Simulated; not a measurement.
# CuGd2O4, a composed functional: a self-consistent calculation at fixed positions

Program: an electronic-structure code (development build), plane waves with its own PAW datasets. The cell is a known structure type with other elements put in, at an estimated volume. It was generated, and needn't be a real material.

## Input

Lengths are in Å, energies in eV and positions fractional. Keys for the starting density, mixing and convergence are left out.

```yaml
crystal:
  lattice:
    - [0.0, 3.89779013, 0.0]
    - [3.89779013, 0.0, 0.0]
    - [1.94889457, 1.94889457, -6.01267476]
  atoms:
    - { symbol: Cu, position: [0.0, 0.0, 0.0] }
    - { symbol: Gd, position: [0.3513, 0.3513, 0.2974] }
    - { symbol: Gd, position: [0.6487, 0.6487, 0.7026] }
    - { symbol: O, position: [0.5, 0.0, 0.0] }
    - { symbol: O, position: [0.0, 0.5, 0.0] }
    - { symbol: O, position: [0.75, 0.25, 0.5] }
    - { symbol: O, position: [0.25, 0.75, 0.5] }
kpoints:
  mp_grid: { grid: [5, 5, 3], shift: [0.0, 0.0, 0.5] }
magnetization:
  spin_polarized: false
scf:
  occupations: { method: fermi_dirac }
  lower_state_search: "off"
hamiltonian:
  pseudopotentials: { kind: paw }
  xc:
    exchange: { pbe: { weight: 1.0, kappa: 0.862, mu: 0.1432 } }
    correlation: lyp
basis:
  ecutwfc: 420
```

## Result

- Free energy: -27301.1150 eV per cell, -3900.1593 eV per atom (its zero depends on the PAW datasets)
- Energy extrapolated to zero smearing: -27300.4021 eV per cell
- Valence electrons: 79
- k-points at the start of the run: 24
- Spin: not polarised

Electrons near each atom are the smooth valence density's integral over a sphere (radii in Å: Cu 1.40, Gd 1.40, O 0.95). The spheres may overlap, only waves up to 11 Å⁻¹ are summed, and the values aren't ionic charges.

| Atom | Electrons |
|---|---|
| Cu 1 | 19.12 |
| Gd 2 | 15.88 |
| Gd 3 | 15.88 |
| O 4 | 5.64 |
| O 5 | 5.64 |
| O 6 | 5.67 |
| O 7 | 5.67 |

Long-wave Fourier components of the smooth valence density, as its integral over the cell times exp(-iG·r), in electrons:

| h k l | d, Å | Re | Im |
|---|---|---|---|
| 0 0 1 | 6.013 | 8.49 | 0.00 |
| 0 1 1 | 3.708 | 1.07 | 0.00 |
| 1 0 1 | 3.708 | 1.07 | 0.00 |
| 0 1 0 | 3.708 | 1.07 | 0.00 |
| 1 0 0 | 3.708 | 1.07 | 0.00 |
| 0 0 2 | 3.006 | 15.2 | 0.00 |
| 0 1 2 | 2.795 | 32.6 | 0.00 |
| 0 1 -1 | 2.795 | 32.6 | 0.00 |
| 1 0 2 | 2.795 | 32.6 | 0.00 |
| 1 0 -1 | 2.795 | 32.6 | 0.00 |
| 1 1 1 | 2.756 | 16.3 | 0.00 |
| 1 -1 0 | 2.756 | 16.3 | 0.00 |
| 1 1 0 | 2.506 | 8.15 | 0.00 |
| 1 1 2 | 2.506 | 8.15 | 0.00 |

This state isn't known to be the ground state.
